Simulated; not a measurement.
# Se2Sc2, HSE06 with spin-orbit coupling: a self-consistent calculation at fixed positions

Program: an electronic-structure code (development build), plane waves with its own PAW datasets. The cell is strained, with displaced atoms. It was generated, and needn't be a real material.

## Input

Lengths are in Å, energies in eV and positions fractional. Keys for the starting density, mixing and convergence are left out.

```yaml
crystal:
  lattice:
    - [-2.786864, 0.016883, 2.830779]
    - [2.758963, 0.051505, 2.802878]
    - [0.034621, 5.349811, 0.068388]
  atoms:
    - { symbol: Se, position: [0.004924, 0.006751, 0.503595] }
    - { symbol: Se, position: [0.500698, 0.505987, 0.002923] }
    - { symbol: Sc, position: [0.99563, 0.987936, 0.994811] }
    - { symbol: Sc, position: [0.496004, 0.493358, 0.487812] }
kpoints:
  mp_grid: { grid: [3, 3, 2], shift: [0, 0, 0] }
magnetization:
  noncollinear: true
  spin_orbit: true
scf:
  occupations: { method: fermi_dirac, width: 0.0106 }
hamiltonian:
  pseudopotentials: { kind: paw_fr }
  xc: hse06
basis:
  ecutwfc: 420
```

## Result

The hybrid ran on the mesh above. Its free energy and density were then corrected to a 5×5×4 mesh, by adding the change that a PBE run showed between the two meshes.

- Free energy: -15217.8224 eV per cell, -3804.4556 eV per atom (its zero depends on the PAW datasets)
- Valence electrons: 54
- k-points at the start of the run: 10
- Spin: spinor wavefunctions, with every site's spin moment under 0.01 μB

Electrons near each atom are the smooth valence density's integral over a sphere (radii in Å: Se 1.40, Sc 1.40). The spheres may overlap, only waves up to 11 Å⁻¹ are summed, and the values aren't ionic charges.

| Atom | Electrons |
|---|---|
| Se 1 | 15.25 |
| Se 2 | 15.25 |
| Sc 3 | 9.50 |
| Sc 4 | 9.50 |

Long-wave Fourier components of the smooth valence density, as the integral over the cell of the density times exp(-iG·r), in electrons:

| h k l | d, Å | Re | Im |
|---|---|---|---|
| 0 0 1 | 5.348 | 0.02 | -0.34 |
| 1 0 0 | 3.972 | -0.01 | -0.32 |
| 0 1 0 | 3.931 | -0.02 | 0.20 |
| 0 1 1 | 3.209 | -9.58 | 2.93 |
| 1 0 1 | 3.202 | -9.56 | 1.97 |
| 1 0 -1 | 3.176 | -9.52 | -0.44 |
| 0 1 -1 | 3.128 | -9.47 | 0.50 |
| 1 1 0 | 2.816 | 32.7 | -0.17 |
| 1 -1 0 | 2.773 | 32.3 | 0.07 |
| 0 0 2 | 2.674 | 31.1 | 0.41 |
| 1 1 1 | 2.518 | 0.03 | 0.29 |
| 1 -1 -1 | 2.475 | 0.00 | 0.23 |
| 1 1 -1 | 2.466 | 0.00 | 0.68 |
| 1 -1 1 | 2.449 | 0.01 | -0.15 |

This state isn't known to be the ground state.
